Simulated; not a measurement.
# S4Hf2, r2SCAN with spin-orbit coupling: a self-consistent calculation at fixed positions

Program: an electronic-structure code (development build), plane waves with its own PAW datasets. The cell is a known structure type with other elements put in, then strained and with its atoms displaced. It was generated, and needn't be a real material.

## Input

Lengths are in Å, energies in eV and positions fractional. Keys for the starting density, mixing and convergence are left out.

```yaml
crystal:
  lattice:
    - [3.838137, 0.079755, 0.014173]
    - [0.079755, 3.867362, -0.066533]
    - [0.028959, -0.135941, 8.001867]
  atoms:
    - { symbol: S, position: [0.008804, 0.010533, 0.009534] }
    - { symbol: S, position: [0.507287, 0.498114, 0.001916] }
    - { symbol: S, position: [0.476709, 0.004084, 0.634666] }
    - { symbol: S, position: [0.996392, 0.48506, 0.37183] }
    - { symbol: Hf, position: [0.495069, 0.988483, 0.268799] }
    - { symbol: Hf, position: [0.997152, 0.512398, 0.733593] }
kpoints:
  mp_grid: { grid: [5, 5, 3], shift: [0.5, 0.0, 0.5] }
magnetization:
  noncollinear: true
  spin_orbit: true
scf:
  occupations: { method: cold, width: 0.2037 }
hamiltonian:
  pseudopotentials: { kind: paw_fr }
  xc: r2scan
basis:
  ecutwfc: 500
```

## Result

- Free energy: -35043.1491 eV per cell, -5840.5249 eV per atom (its zero depends on the PAW datasets)
- Energy extrapolated to zero smearing: -35043.1454 eV per cell
- Valence electrons: 76
- k-points at the start of the run: 38
- Spin: spinor wavefunctions, with every site's spin moment under 0.01 μB

Electrons near each atom are the smooth valence density's integral over a sphere (radii in Å: S 1.32, Hf 1.40). The spheres may overlap, only waves up to 11 Å⁻¹ are summed, and the values aren't ionic charges.

| Atom | Electrons |
|---|---|
| S 1 | 5.31 |
| S 2 | 5.31 |
| S 3 | 5.36 |
| S 4 | 5.36 |
| Hf 5 | 23.62 |
| Hf 6 | 23.60 |

Long-wave Fourier components of the smooth valence density, as the integral over the cell of the density times exp(-iG·r), in electrons:

| h k l | d, Å | Re | Im |
|---|---|---|---|
| 0 0 1 | 7.998 | -1.86 | -0.20 |
| 0 0 2 | 3.999 | -32.3 | 0.05 |
| 0 1 0 | 3.863 | 0.02 | 2.26 |
| 1 0 0 | 3.836 | 0.04 | -0.77 |
| 0 1 -1 | 3.526 | 0.09 | 32.6 |
| 1 0 1 | 3.470 | -0.35 | 32.7 |
| 1 0 -1 | 3.447 | 0.64 | -32.1 |
| 0 1 1 | 3.433 | -0.48 | -32.8 |
| 0 1 -2 | 2.828 | -0.26 | -4.84 |
| 1 1 0 | 2.780 | -32.8 | -1.60 |
| 1 0 2 | 2.780 | -0.17 | -2.57 |
| 1 0 -2 | 2.757 | 0.29 | 3.07 |
| 0 1 2 | 2.732 | 0.02 | -0.11 |
| 1 -1 0 | 2.667 | -31.6 | -1.17 |

This state isn't known to be the ground state.
